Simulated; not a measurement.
# Mn3, PBE: a self-consistent calculation at fixed positions

Program: an electronic-structure code (development build), plane waves with its own PAW datasets. The cell is a crystal's, with a point defect. It was generated, and needn't be a real material.

## Input

Lengths are in Å, energies in eV and positions fractional. Keys for the starting density, mixing and convergence are left out.

```yaml
crystal:
  lattice:
    - [3.843352, 0.03594, -0.077085]
    - [0.03594, 3.764775, 0.022987]
    - [-0.077085, 0.022987, 4.046231]
  atoms:
    - { symbol: Mn, position: [0.967916, 0.486627, 0.545136] }
    - { symbol: Mn, position: [0.481389, 0.007756, 0.469816] }
    - { symbol: Mn, position: [0.493238, 0.520386, 0.916478] }
kpoints:
  mp_grid: { grid: [5, 5, 5], shift: [0.0, 0.0, 0.0] }
magnetization:
  spin_polarized: false
scf:
  occupations: { method: fermi_dirac }
  lower_state_search: "off"
hamiltonian:
  pseudopotentials: { kind: paw }
  xc: pbe
basis:
  ecutwfc: 420
```

## Result

- Free energy: -11690.9614 eV per cell, -3896.9871 eV per atom (its zero depends on the PAW datasets)
- Energy extrapolated to zero smearing: -11690.8090 eV per cell
- Valence electrons: 45
- k-points at the start of the run: 63
- Spin: not polarised

Electrons near each atom are the smooth valence density's integral over a sphere (radii in Å: Mn 1.40). The spheres may overlap, only waves up to 11 Å⁻¹ are summed, and the values aren't ionic charges.

| Atom | Electrons |
|---|---|
| Mn 1 | 14.26 |
| Mn 2 | 14.17 |
| Mn 3 | 14.23 |

Long-wave Fourier components of the smooth valence density, as its integral over the cell times exp(-iG·r), in electrons:

| h k l | d, Å | Re | Im |
|---|---|---|---|
| 0 0 1 | 4.044 | -12.9 | 7.24 |
| 1 0 0 | 3.841 | -11.9 | 0.52 |
| 0 1 0 | 3.764 | -11.5 | -0.06 |
| 1 0 -1 | 2.841 | -7.61 | -0.69 |
| 0 1 1 | 2.772 | -9.05 | -7.18 |
| 0 1 -1 | 2.738 | -8.01 | 11.8 |
| 1 0 1 | 2.732 | -8.46 | -1.56 |
| 1 1 0 | 2.715 | -9.20 | -4.22 |
| 1 -1 0 | 2.663 | -9.37 | -1.05 |
| 1 1 -1 | 2.274 | 22.3 | -1.29 |
| 1 -1 -1 | 2.262 | 23.9 | 0.19 |
| 1 1 1 | 2.234 | 23.8 | 5.63 |
| 1 -1 1 | 2.188 | 21.9 | 6.66 |
| 0 0 2 | 2.022 | 17.1 | 5.26 |

This state isn't known to be the ground state.
